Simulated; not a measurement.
# Cm2Si4, PBE: a self-consistent calculation at fixed positions

Program: an electronic-structure code (development build), plane waves with its own PAW datasets. The cell matches entry 1536282 of the Crystallography Open Database, at 1.046 times its volume per atom.

## Input

Lengths are in Å, energies in eV and positions fractional. Keys for the starting density, mixing and convergence are left out.

```yaml
crystal:
  lattice:
    - [0.0, 4.023112, 0.0]
    - [4.023112, 0.0, 0.0]
    - [2.011556, 2.011556, -6.964054]
  atoms:
    - { symbol: Cm, position: [0.0, 0.0, 0.0] }
    - { symbol: Cm, position: [0.75, 0.25, 0.5] }
    - { symbol: Si, position: [0.417, 0.417, 0.166] }
    - { symbol: Si, position: [0.167, 0.667, 0.666] }
    - { symbol: Si, position: [0.333, 0.833, 0.334] }
    - { symbol: Si, position: [0.583, 0.583, 0.834] }
kpoints:
  mp_grid: { grid: [5, 5, 3], shift: [0.0, 0.0, 0.5] }
magnetization:
  spin_polarized: false
scf:
  occupations: { method: fermi_dirac }
  lower_state_search: "off"
hamiltonian:
  pseudopotentials: { kind: paw }
  xc: pbe
basis:
  ecutwfc: 420
```

## Result

- Free energy: -34927.2403 eV per cell, -5821.2067 eV per atom (its zero depends on the PAW datasets)
- Energy extrapolated to zero smearing: -34926.6667 eV per cell
- Valence electrons: 52
- k-points at the start of the run: 24
- Spin: not polarised

Electrons near each atom are the smooth valence density's integral over a sphere (radii in Å: Cm 1.40, Si 1.40). The spheres may overlap, only waves up to 11 Å⁻¹ are summed, and the values aren't ionic charges.

| Atom | Electrons |
|---|---|
| Cm 1 | 15.52 |
| Cm 2 | 15.52 |
| Si 3 | 3.67 |
| Si 4 | 3.67 |
| Si 5 | 3.67 |
| Si 6 | 3.67 |

Long-wave Fourier components of the smooth valence density, as its integral over the cell times exp(-iG·r), in electrons:

| h k l | d, Å | Re | Im |
|---|---|---|---|
| 0 1 0 | 3.865 | 8.76 | -8.76 |
| 0 1 1 | 3.865 | 8.76 | 8.76 |
| 1 0 0 | 3.865 | 8.76 | 8.76 |
| 1 0 1 | 3.865 | 8.76 | -8.76 |
| 0 0 2 | 3.482 | 19.0 | 0.00 |
| 0 1 2 | 3.040 | 9.66 | -9.66 |
| 0 1 -1 | 3.040 | 9.66 | 9.66 |
| 1 0 2 | 3.040 | 9.66 | 9.66 |
| 1 0 -1 | 3.040 | 9.66 | -9.66 |
| 1 1 0 | 2.634 | 17.8 | 0.00 |
| 1 1 2 | 2.634 | 17.8 | 0.00 |
| 1 -1 1 | 2.634 | 17.8 | 0.00 |
| 1 -1 -1 | 2.634 | 17.8 | 0.00 |
| 0 1 3 | 2.290 | 7.32 | 7.32 |

This state isn't known to be the ground state.
